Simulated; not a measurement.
# O4I2Cs2Na4, r2SCAN: a self-consistent calculation at fixed positions

Program: an electronic-structure code (development build), plane waves with its own PAW datasets. The cell is a known structure type with other elements put in, at an estimated volume. It was generated, and needn't be a real material.

## Input

Lengths are in Å, energies in eV and positions fractional. Keys for the starting density, mixing and convergence are left out.

```yaml
crystal:
  lattice:
    - [11.145109, 0.0, 0.0]
    - [0.0, 5.946376, 0.0]
    - [0.0, 0.0, 4.346766]
  atoms:
    - { symbol: O, position: [0.1442, 0.753, 0.0] }
    - { symbol: O, position: [0.8558, 0.247, 0.0] }
    - { symbol: O, position: [0.6442, 0.747, 0.5] }
    - { symbol: O, position: [0.3558, 0.253, 0.5] }
    - { symbol: I, position: [0.0, 0.0, 0.0] }
    - { symbol: I, position: [0.5, 0.5, 0.5] }
    - { symbol: Cs, position: [0.0, 0.5, 0.5] }
    - { symbol: Cs, position: [0.5, 0.0, 0.0] }
    - { symbol: Na, position: [0.2648, 0.3996, 0.0] }
    - { symbol: Na, position: [0.7352, 0.6004, 0.0] }
    - { symbol: Na, position: [0.7648, 0.1004, 0.5] }
    - { symbol: Na, position: [0.2352, 0.8996, 0.5] }
kpoints:
  mp_grid: { grid: [2, 3, 4], shift: [0.5, 0.5, 0.0] }
magnetization:
  spin_polarized: false
scf:
  occupations: { method: fermi_dirac }
  lower_state_search: "off"
hamiltonian:
  pseudopotentials: { kind: paw }
  xc: r2scan
basis:
  ecutwfc: 500
```

## Result

- Free energy: -34660.2226 eV per cell, -2888.3519 eV per atom (its zero depends on the PAW datasets)
- Energy extrapolated to zero smearing: -34660.2226 eV per cell
- Valence electrons: 112
- k-points at the start of the run: 6
- Spin: not polarised

Electrons near each atom are the smooth valence density's integral over a sphere (radii in Å: O 0.95, I 1.40, Cs 1.40, Na 1.40). The spheres may overlap, only waves up to 11 Å⁻¹ are summed, and the values aren't ionic charges.

| Atom | Electrons |
|---|---|
| O 1 | 5.58 |
| O 2 | 5.58 |
| O 3 | 5.58 |
| O 4 | 5.58 |
| I 5 | 15.12 |
| I 6 | 15.12 |
| Cs 7 | 6.71 |
| Cs 8 | 6.71 |
| Na 9 | 8.21 |
| Na 10 | 8.21 |
| Na 11 | 8.21 |
| Na 12 | 8.21 |

Long-wave Fourier components of the smooth valence density, as its integral over the cell times exp(-iG·r), in electrons:

| h k l | d, Å | Re | Im |
|---|---|---|---|
| 2 0 0 | 5.573 | 4.48 | 0.00 |
| 1 1 0 | 5.246 | 18.5 | 0.00 |
| 1 -1 0 | 5.246 | 18.5 | 0.00 |
| 2 1 0 | 4.066 | 24.0 | 0.00 |
| 2 -1 0 | 4.066 | -24.0 | 0.00 |
| 1 0 1 | 4.050 | 25.7 | 0.00 |
| 1 0 -1 | 4.050 | 25.7 | 0.00 |
| 0 1 1 | 3.509 | 8.00 | 0.00 |
| 0 1 -1 | 3.509 | 8.00 | 0.00 |
| 1 1 1 | 3.347 | -0.87 | 0.00 |
| 1 1 -1 | 3.347 | -0.87 | 0.00 |
| 1 -1 1 | 3.347 | 0.87 | 0.00 |
| 1 -1 -1 | 3.347 | 0.87 | 0.00 |
| 3 1 0 | 3.151 | 8.16 | 0.00 |

This state isn't known to be the ground state.
